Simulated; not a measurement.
# Ni2, PBE: a self-consistent calculation at fixed positions

Program: an electronic-structure code (development build), plane waves with its own PAW datasets. The cell is a known structure type with other elements put in, at an estimated volume. It was generated, and needn't be a real material.

## Input

Lengths are in Å, energies in eV and positions fractional. Keys for the starting density, mixing and convergence are left out.

```yaml
crystal:
  lattice:
    - [2.61156556, 0.01635811, -0.16864254]
    - [-1.27592428, 2.16583781, 0.10651179]
    - [-0.06043372, 0.16996799, 4.18561357]
  atoms:
    - { symbol: Ni, position: [0.294404513, 0.662805691, 0.238510922], spin: 1.33, spin_axis: [0.0, 0.0, 1.0] }
    - { symbol: Ni, position: [0.670300221, 0.321468183, 0.741034008], spin: 1.33, spin_axis: [0.86603, 0.0, 0.5] }
kpoints:
  mp_grid: { grid: [8, 8, 4], shift: [0.5, 0.5, 0.5] }
magnetization:
  noncollinear: true
  spin_orbit: false
scf:
  occupations: { method: fermi_dirac, width: 0.0319 }
hamiltonian:
  pseudopotentials: { kind: paw }
  xc: pbe
basis:
  ecutwfc: 420
```

## Result

The moments were held by a constraint that the input above leaves out: spin_locking {"lock_directions": true}.

- Free energy: -11679.2325 eV per cell, -5839.6162 eV per atom (its zero depends on the PAW datasets)
- Energy extrapolated to zero smearing: -11679.2235 eV per cell
- Valence electrons: 36
- k-points at the start of the run: 128
- Spin: spinor wavefunctions
- Total spin moment of the cell: about (0.5, 0.0, 0.9) μB

Electrons near each atom are the smooth valence density's integral over a sphere (radii in Å: Ni 1.38). The spheres may overlap, only waves up to 11 Å⁻¹ are summed, and the values aren't ionic charges. The spin moments are the program's own, under a smooth weight round each atom that overlaps its neighbours', so an atom can show some of a neighbour's spin and they needn't add up to the total.

| Atom | Electrons | Spin moment (x, y, z), μB |
|---|---|---|
| Ni 1 | 17.75 | 0.00, 0.00, 0.62 |
| Ni 2 | 17.75 | 0.54, 0.00, 0.32 |

Long-wave Fourier components of the smooth valence density, as its integral over the cell times exp(-iG·r), in electrons:

| h k l | d, Å | Re | Im |
|---|---|---|---|
| 0 0 1 | 4.171 | 0.24 | 0.02 |
| 1 0 0 | 2.259 | -8.66 | -0.96 |
| 1 -1 0 | 2.213 | -14.2 | -0.88 |
| 0 1 0 | 2.171 | -10.6 | -0.53 |
| 0 0 2 | 2.085 | -21.4 | -2.77 |
| 1 -1 -1 | 2.036 | -16.5 | 0.05 |
| 1 0 -1 | 2.022 | 19.4 | 0.91 |
| 0 1 1 | 1.968 | 17.9 | 2.04 |
| 1 0 1 | 1.953 | -18.7 | -3.31 |
| 0 1 -1 | 1.886 | -17.5 | 0.26 |
| 1 -1 1 | 1.883 | 15.2 | 1.92 |
| 1 -1 -2 | 1.595 | 10.4 | -0.70 |
| 1 0 -2 | 1.565 | 6.50 | -0.12 |
| 0 1 2 | 1.545 | 7.85 | 1.41 |
